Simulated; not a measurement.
# Fe2V4O8, r2SCAN: a self-consistent calculation at fixed positions

Program: an electronic-structure code (development build), plane waves with its own PAW datasets. The cell is strained, with displaced atoms. It was generated, and needn't be a real material.

## Input

Lengths are in Å, energies in eV and positions fractional. Keys for the starting density, mixing and convergence are left out.

```yaml
crystal:
  lattice:
    - [0.039328, 4.37712, 4.329456]
    - [4.272027, 0.139854, 4.228931]
    - [4.408213, 4.412781, 0.003668]
  atoms:
    - { symbol: Fe, position: [0.990454, 0.988022, 0.008895] }
    - { symbol: Fe, position: [0.249775, 0.25101, 0.243198] }
    - { symbol: V, position: [0.636808, 0.617003, 0.619395] }
    - { symbol: V, position: [0.1226, 0.627508, 0.615377] }
    - { symbol: V, position: [0.63436, 0.621643, 0.124995] }
    - { symbol: V, position: [0.629108, 0.116314, 0.629316] }
    - { symbol: O, position: [0.359622, 0.401856, 0.404753] }
    - { symbol: O, position: [0.409538, 0.855634, 0.86815] }
    - { symbol: O, position: [0.404677, 0.362159, 0.840784] }
    - { symbol: O, position: [0.851597, 0.405819, 0.877212] }
    - { symbol: O, position: [0.848011, 0.385528, 0.38715] }
    - { symbol: O, position: [0.854726, 0.856095, 0.864488] }
    - { symbol: O, position: [0.373575, 0.854776, 0.362725] }
    - { symbol: O, position: [0.883095, 0.836791, 0.42536] }
kpoints:
  mp_grid: { grid: [4, 4, 4], shift: [0.5, 0.0, 0.5] }
magnetization:
  spin_polarized: false
scf:
  occupations: { method: fermi_dirac }
  lower_state_search: "off"
hamiltonian:
  pseudopotentials: { kind: paw }
  xc: r2scan
basis:
  ecutwfc: 500
```

## Result

- Free energy: -25190.6575 eV per cell, -1799.3327 eV per atom (its zero depends on the PAW datasets)
- Energy extrapolated to zero smearing: -25190.3359 eV per cell
- Valence electrons: 132
- k-points at the start of the run: 32
- Spin: not polarised

Electrons near each atom are the smooth valence density's integral over a sphere (radii in Å: Fe 1.40, V 1.40, O 0.95). The spheres may overlap, only waves up to 11 Å⁻¹ are summed, and the values aren't ionic charges.

| Atom | Electrons |
|---|---|
| Fe 1 | 15.42 |
| Fe 2 | 15.66 |
| V 3 | 12.43 |
| V 4 | 12.88 |
| V 5 | 12.60 |
| V 6 | 12.61 |
| O 7 | 5.72 |
| O 8 | 5.69 |
| O 9 | 5.71 |
| O 10 | 5.72 |
| O 11 | 5.73 |
| O 12 | 5.75 |
| O 13 | 5.72 |
| O 14 | 5.77 |

Long-wave Fourier components of the smooth valence density, as the integral over the cell of the density times exp(-iG·r), in electrons:

| h k l | d, Å | Re | Im |
|---|---|---|---|
| 1 1 1 | 5.042 | -6.02 | -4.83 |
| 0 0 1 | 5.036 | -4.07 | 3.26 |
| 1 0 0 | 4.983 | -2.50 | 5.96 |
| 0 1 0 | 4.829 | -4.94 | 5.73 |
| 1 0 1 | 4.321 | -4.95 | -0.34 |
| 0 1 1 | 4.317 | 2.72 | -0.26 |
| 1 1 0 | 4.276 | -1.83 | 1.58 |
| 1 1 2 | 3.119 | 24.3 | 3.47 |
| 2 1 1 | 3.078 | 23.4 | 0.29 |
| 1 0 -1 | 3.074 | 23.5 | 3.48 |
| 1 2 1 | 3.003 | 23.7 | 2.49 |
| 0 1 -1 | 3.002 | 23.4 | -0.92 |
| 1 -1 0 | 2.993 | 22.9 | -3.17 |
| 2 1 2 | 2.645 | 23.3 | -19.4 |

This state isn't known to be the ground state. Spin polarisation was switched off, and a magnetic state may lie much lower.
